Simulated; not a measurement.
# Ni2H2Eu, PBE: a self-consistent calculation at fixed positions

Program: an electronic-structure code (development build), plane waves with its own PAW datasets. The cell is a known structure type with other elements put in, at an estimated volume. It was generated, and needn't be a real material.

## Input

Lengths are in Å, energies in eV and positions fractional. Keys for the starting density, mixing and convergence are left out.

```yaml
crystal:
  lattice:
    - [3.923268, 0.0, 0.0]
    - [-1.961634, 3.39765151, 0.0]
    - [0.0, 0.0, 4.00538334]
  atoms:
    - { symbol: Ni, position: [0.3333, 0.6667, 0.5] }
    - { symbol: Ni, position: [0.6666, 0.3333, 0.5] }
    - { symbol: H, position: [0.6667, 0.3333, 0.0] }
    - { symbol: H, position: [0.3334, 0.6667, 0.0] }
    - { symbol: Eu, position: [0.0, 0.0, 0.0] }
kpoints:
  mp_grid: { grid: [5, 5, 5], shift: [0.0, 0.0, 0.0] }
magnetization:
  spin_polarized: true
scf:
  occupations: { method: fermi_dirac }
hamiltonian:
  pseudopotentials: { kind: paw }
  xc: pbe
basis:
  ecutwfc: 420
```

## Result

- Free energy: -20478.0985 eV per cell, -4095.6197 eV per atom (its zero depends on the PAW datasets)
- Energy extrapolated to zero smearing: -20478.0073 eV per cell
- Valence electrons: 55
- k-points at the start of the run: 27
- Spin: collinear
- Total spin moment of the cell: about 6.9 μB

Electrons near each atom are the smooth valence density's integral over a sphere (radii in Å: Ni 1.38, H 0.66, Eu 1.40). The spheres may overlap, only waves up to 11 Å⁻¹ are summed, and the values aren't ionic charges. The spin moments are the program's own, from other spheres that don't overlap.

| Atom | Electrons | Spin moment, μB |
|---|---|---|
| Ni 1 | 17.85 | 0.17 |
| Ni 2 | 17.85 | 0.17 |
| H 3 | 0.65 | -0.01 |
| H 4 | 0.65 | -0.01 |
| Eu 5 | 14.93 | 6.18 |

Long-wave Fourier components of the smooth valence density, as its integral over the cell times exp(-iG·r), in electrons:

| h k l | d, Å | Re | Im |
|---|---|---|---|
| 0 0 1 | 4.005 | -16.9 | 0.00 |
| 0 1 0 | 3.398 | -4.39 | 0.00 |
| 1 0 0 | 3.398 | -4.40 | 0.00 |
| 1 -1 0 | 3.398 | -4.40 | 0.00 |
| 0 1 1 | 2.591 | 20.3 | 0.00 |
| 0 1 -1 | 2.591 | 20.3 | 0.00 |
| 1 0 1 | 2.591 | 20.3 | 0.00 |
| 1 0 -1 | 2.591 | 20.3 | 0.00 |
| 1 -1 1 | 2.591 | 20.3 | 0.00 |
| 1 -1 -1 | 2.591 | 20.3 | 0.00 |
| 0 0 2 | 2.003 | 27.7 | 0.00 |
| 1 1 0 | 1.962 | 27.1 | 0.01 |
| 1 -2 0 | 1.962 | 27.1 | 0.01 |
| 2 -1 0 | 1.962 | 27.1 | 0.01 |

This state isn't known to be the ground state.
